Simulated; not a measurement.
# SnI4, r2SCAN: a self-consistent calculation at fixed positions

Program: an electronic-structure code (development build), plane waves with its own PAW datasets. The cell is strained, with displaced atoms. It was generated, and needn't be a real material.

## Input

Lengths are in Å, energies in eV and positions fractional. Keys for the starting density, mixing and convergence are left out.

```yaml
crystal:
  lattice:
    - [6.263559, 0.129559, -0.048673]
    - [0.129559, 6.013771, 0.10594]
    - [-0.048673, 0.10594, 6.062292]
  atoms:
    - { symbol: Sn, position: [0.988468, 0.995075, 0.994884] }
    - { symbol: I, position: [0.244999, 0.27087, 0.254003] }
    - { symbol: I, position: [0.741113, 0.767409, 0.264429] }
    - { symbol: I, position: [0.235844, 0.754879, 0.751065] }
    - { symbol: I, position: [0.75699, 0.241212, 0.753034] }
kpoints:
  mp_grid: { grid: [3, 3, 3], shift: [0.0, 0.0, 0.0] }
magnetization:
  spin_polarized: false
scf:
  occupations: { method: cold, width: 0.0552 }
  lower_state_search: "off"
hamiltonian:
  pseudopotentials: { kind: paw }
  xc: r2scan
basis:
  ecutwfc: 500
```

## Result

- Free energy: -36152.2460 eV per cell, -7230.4492 eV per atom (its zero depends on the PAW datasets)
- Energy extrapolated to zero smearing: -36152.2460 eV per cell
- Valence electrons: 82
- k-points at the start of the run: 14
- Spin: not polarised

Electrons near each atom are the smooth valence density's integral over a sphere (radii in Å: Sn 1.40, I 1.40). The spheres may overlap, only waves up to 11 Å⁻¹ are summed, and the values aren't ionic charges.

| Atom | Electrons |
|---|---|
| Sn 1 | 12.33 |
| I 2 | 15.05 |
| I 3 | 15.09 |
| I 4 | 15.12 |
| I 5 | 15.18 |

Long-wave Fourier components of the smooth valence density, as the integral over the cell of the density times exp(-iG·r), in electrons:

| h k l | d, Å | Re | Im |
|---|---|---|---|
| 1 0 0 | 6.259 | 13.5 | 0.84 |
| 0 0 1 | 6.059 | 10.5 | 0.37 |
| 0 1 0 | 6.007 | 12.7 | 0.35 |
| 1 1 0 | 4.429 | 10.1 | 3.99 |
| 1 0 -1 | 4.391 | 10.2 | -2.33 |
| 0 1 1 | 4.344 | 9.90 | 1.09 |
| 1 0 1 | 4.317 | 9.93 | 2.44 |
| 1 -1 0 | 4.244 | 9.79 | 4.32 |
| 0 1 -1 | 4.192 | 9.86 | -2.38 |
| 1 1 1 | 3.600 | 11.8 | 47.6 |
| 1 1 -1 | 3.552 | 9.86 | -45.4 |
| 1 -1 -1 | 3.538 | 3.59 | 45.3 |
| 1 -1 1 | 3.418 | 11.2 | -43.8 |
| 2 0 0 | 3.129 | -33.2 | -1.53 |

This state isn't known to be the ground state.
